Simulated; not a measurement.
# Tl4Y2, PBEsol: a self-consistent calculation at fixed positions

Program: an electronic-structure code (development build), plane waves with its own PAW datasets. The cell is a known structure type with other elements put in, at an estimated volume. It was generated, and needn't be a real material.

## Input

Lengths are in Å, energies in eV and positions fractional. Keys for the starting density, mixing and convergence are left out.

```yaml
crystal:
  lattice:
    - [4.905177, 0.0, 0.0]
    - [-2.452588, 4.24801, 0.0]
    - [0.0, 0.0, 7.758655]
  atoms:
    - { symbol: Tl, position: [0.3333, 0.6667, 0.456] }
    - { symbol: Tl, position: [0.6666, 0.3333, 0.956] }
    - { symbol: Tl, position: [0.3333, 0.6667, 0.044] }
    - { symbol: Tl, position: [0.6667, 0.3334, 0.544] }
    - { symbol: "Y", position: [0.0, 0.0, 0.25] }
    - { symbol: "Y", position: [0.0, 0.0, 0.75] }
kpoints:
  mp_grid: { grid: [4, 4, 3], shift: [0.0, 0.0, 0.5] }
magnetization:
  spin_polarized: false
scf:
  occupations: { method: methfessel_paxton, width: 0.1023 }
  lower_state_search: "off"
hamiltonian:
  pseudopotentials: { kind: paw }
  xc: pbesol
basis:
  ecutwfc: 420
```

## Result

- Free energy: -52774.0717 eV per cell, -8795.6786 eV per atom (its zero depends on the PAW datasets)
- Energy extrapolated to zero smearing: -52774.0696 eV per cell
- Valence electrons: 74
- k-points at the start of the run: 17
- Spin: not polarised

Electrons near each atom are the smooth valence density's integral over a sphere (radii in Å: Tl 1.40, Y 1.40). The spheres may overlap, only waves up to 11 Å⁻¹ are summed, and the values aren't ionic charges.

| Atom | Electrons |
|---|---|
| Tl 1 | 11.44 |
| Tl 2 | 11.44 |
| Tl 3 | 11.44 |
| Tl 4 | 11.44 |
| Y 5 | 8.78 |
| Y 6 | 8.78 |

Long-wave Fourier components of the smooth valence density, as its integral over the cell times exp(-iG·r), in electrons:

| h k l | d, Å | Re | Im |
|---|---|---|---|
| 0 1 0 | 4.248 | -4.17 | 0.00 |
| 1 0 0 | 4.248 | -4.17 | 0.00 |
| 1 -1 0 | 4.248 | -4.18 | -0.01 |
| 0 0 2 | 3.879 | 16.4 | 0.00 |
| 0 1 1 | 3.726 | 8.01 | 0.00 |
| 0 1 -1 | 3.726 | -8.00 | 0.00 |
| 1 0 1 | 3.726 | -8.01 | 0.00 |
| 1 0 -1 | 3.726 | 8.00 | 0.00 |
| 1 -1 1 | 3.726 | 8.00 | 0.00 |
| 1 -1 -1 | 3.726 | -8.00 | 0.00 |
| 0 1 2 | 2.865 | -20.8 | 0.00 |
| 0 1 -2 | 2.865 | -20.8 | 0.00 |
| 1 0 2 | 2.865 | -20.8 | 0.00 |
| 1 0 -2 | 2.865 | -20.8 | 0.00 |

This state isn't known to be the ground state.
